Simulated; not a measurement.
# SnGe2Se6K2, r2SCAN: a self-consistent calculation at fixed positions

Program: an electronic-structure code (development build), plane waves with its own PAW datasets. The cell is a known structure type with other elements put in, at an estimated volume. It was generated, and needn't be a real material.

## Input

Lengths are in Å, energies in eV and positions fractional. Keys for the starting density, mixing and convergence are left out.

```yaml
crystal:
  lattice:
    - [3.410225, 5.90668, 0.0]
    - [-3.410225, 5.90668, 0.0]
    - [0.0, 0.0, 7.314951]
  atoms:
    - { symbol: Sn, position: [0.0, 0.0, 0.0] }
    - { symbol: Ge, position: [0.3333, 0.3334, 0.0665] }
    - { symbol: Ge, position: [0.6667, 0.6666, 0.9335] }
    - { symbol: Se, position: [0.1163, 0.2205, 0.2262] }
    - { symbol: Se, position: [0.6632, 0.1163, 0.2262] }
    - { symbol: Se, position: [0.2205, 0.6632, 0.2262] }
    - { symbol: Se, position: [0.8837, 0.7795, 0.7738] }
    - { symbol: Se, position: [0.3368, 0.8837, 0.7738] }
    - { symbol: Se, position: [0.7795, 0.3368, 0.7738] }
    - { symbol: K, position: [0.3333, 0.3334, 0.6033] }
    - { symbol: K, position: [0.6667, 0.6666, 0.3967] }
kpoints:
  mp_grid: { grid: [3, 3, 3], shift: [0.0, 0.0, 0.5] }
magnetization:
  spin_polarized: false
scf:
  occupations: { method: gaussian, width: 0.2903 }
  lower_state_search: "off"
hamiltonian:
  pseudopotentials: { kind: paw }
  xc: r2scan
basis:
  ecutwfc: 500
```

## Result

- Free energy: -50603.4849 eV per cell, -4600.3168 eV per atom (its zero depends on the PAW datasets)
- Energy extrapolated to zero smearing: -50603.3468 eV per cell
- Valence electrons: 156
- k-points at the start of the run: 14
- Spin: not polarised

Electrons near each atom are the smooth valence density's integral over a sphere (radii in Å: Sn 1.40, Ge 1.40, Se 1.40, K 1.40). The spheres may overlap, only waves up to 11 Å⁻¹ are summed, and the values aren't ionic charges.

| Atom | Electrons |
|---|---|
| Sn 1 | 12.32 |
| Ge 2 | 13.16 |
| Ge 3 | 13.16 |
| Se 4 | 15.12 |
| Se 5 | 15.12 |
| Se 6 | 15.12 |
| Se 7 | 15.12 |
| Se 8 | 15.12 |
| Se 9 | 15.12 |
| K 10 | 7.82 |
| K 11 | 7.82 |

Long-wave Fourier components of the smooth valence density, as its integral over the cell times exp(-iG·r), in electrons:

| h k l | d, Å | Re | Im |
|---|---|---|---|
| 0 0 1 | 7.315 | 36.8 | 0.00 |
| 0 1 0 | 5.907 | 3.65 | 0.00 |
| 1 0 0 | 5.907 | 3.67 | 0.00 |
| 1 1 0 | 5.907 | 3.67 | 0.00 |
| 0 1 1 | 4.596 | -15.1 | 0.00 |
| 0 1 -1 | 4.596 | 29.1 | 0.00 |
| 1 0 1 | 4.596 | -15.1 | 0.00 |
| 1 0 -1 | 4.596 | 29.1 | 0.00 |
| 1 1 1 | 4.596 | 29.1 | 0.00 |
| 1 1 -1 | 4.596 | -15.1 | 0.00 |
| 0 0 2 | 3.658 | -43.3 | 0.00 |
| 1 -1 0 | 3.410 | 14.6 | 0.00 |
| 1 2 0 | 3.410 | 14.6 | 0.00 |
| 2 1 0 | 3.410 | 14.6 | 0.00 |

This state isn't known to be the ground state.
